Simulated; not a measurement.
# LiHg, a composed functional with spin-orbit coupling: a self-consistent calculation at fixed positions

Program: an electronic-structure code (development build), plane waves with its own PAW datasets. The cell is strained, with displaced atoms. It was generated, and needn't be a real material.

## Input

Lengths are in Å, energies in eV and positions fractional. Keys for the starting density, mixing and convergence are left out.

```yaml
crystal:
  lattice:
    - [3.298539, -0.013271, 0.003629]
    - [-0.013271, 3.301812, 0.010725]
    - [0.003629, 0.010725, 3.250194]
  atoms:
    - { symbol: Li, position: [0.028924, 0.978263, 0.009463] }
    - { symbol: Hg, position: [0.498082, 0.459401, 0.57712] }
kpoints:
  mp_grid: { grid: [3, 3, 3], shift: [0, 0, 0] }
magnetization:
  noncollinear: true
  spin_orbit: true
scf:
  occupations: { method: fermi_dirac }
hamiltonian:
  pseudopotentials: { kind: paw_fr }
  xc:
    exchange: pbe
    correlation: pbe
    exx: { coeff: 0.132, omega: 0.113 }
basis:
  ecutwfc: 420
```

## Result

The hybrid ran on the mesh above. Its free energy and density were then corrected to a 6×5×6 mesh, by adding the change that a PBE run showed between the two meshes.

- Free energy: -14047.8927 eV per cell, -7023.9464 eV per atom (its zero depends on the PAW datasets)
- Valence electrons: 23
- k-points at the start of the run: 14
- Spin: spinor wavefunctions, with every site's spin moment under 0.01 μB

Electrons near each atom are the smooth valence density's integral over a sphere (radii in Å: Li 1.40, Hg 1.40). The spheres may overlap, only waves up to 11 Å⁻¹ are summed, and the values aren't ionic charges.

| Atom | Electrons |
|---|---|
| Li 1 | 2.82 |
| Hg 2 | 18.60 |

Long-wave Fourier components of the smooth valence density, as its integral over the cell times exp(-iG·r), in electrons:

| h k l | d, Å | Re | Im |
|---|---|---|---|
| 0 1 0 | 3.302 | -11.1 | -3.14 |
| 1 0 0 | 3.299 | -11.5 | -0.53 |
| 0 0 1 | 3.250 | -9.82 | 6.11 |
| 1 -1 0 | 2.343 | 10.9 | -2.82 |
| 1 1 0 | 2.324 | 10.8 | 2.45 |
| 0 1 1 | 2.324 | 10.9 | -2.05 |
| 1 0 1 | 2.318 | 10.0 | -4.72 |
| 1 0 -1 | 2.312 | 9.93 | 4.34 |
| 0 1 -1 | 2.309 | 8.55 | 6.70 |
| 1 -1 -1 | 1.903 | -5.51 | -2.08 |
| 1 -1 1 | 1.898 | -3.94 | 4.18 |
| 1 1 1 | 1.896 | -5.46 | 1.37 |
| 1 1 -1 | 1.885 | -3.67 | -4.76 |
| 0 2 0 | 1.651 | 6.00 | 3.00 |

This state isn't known to be the ground state.
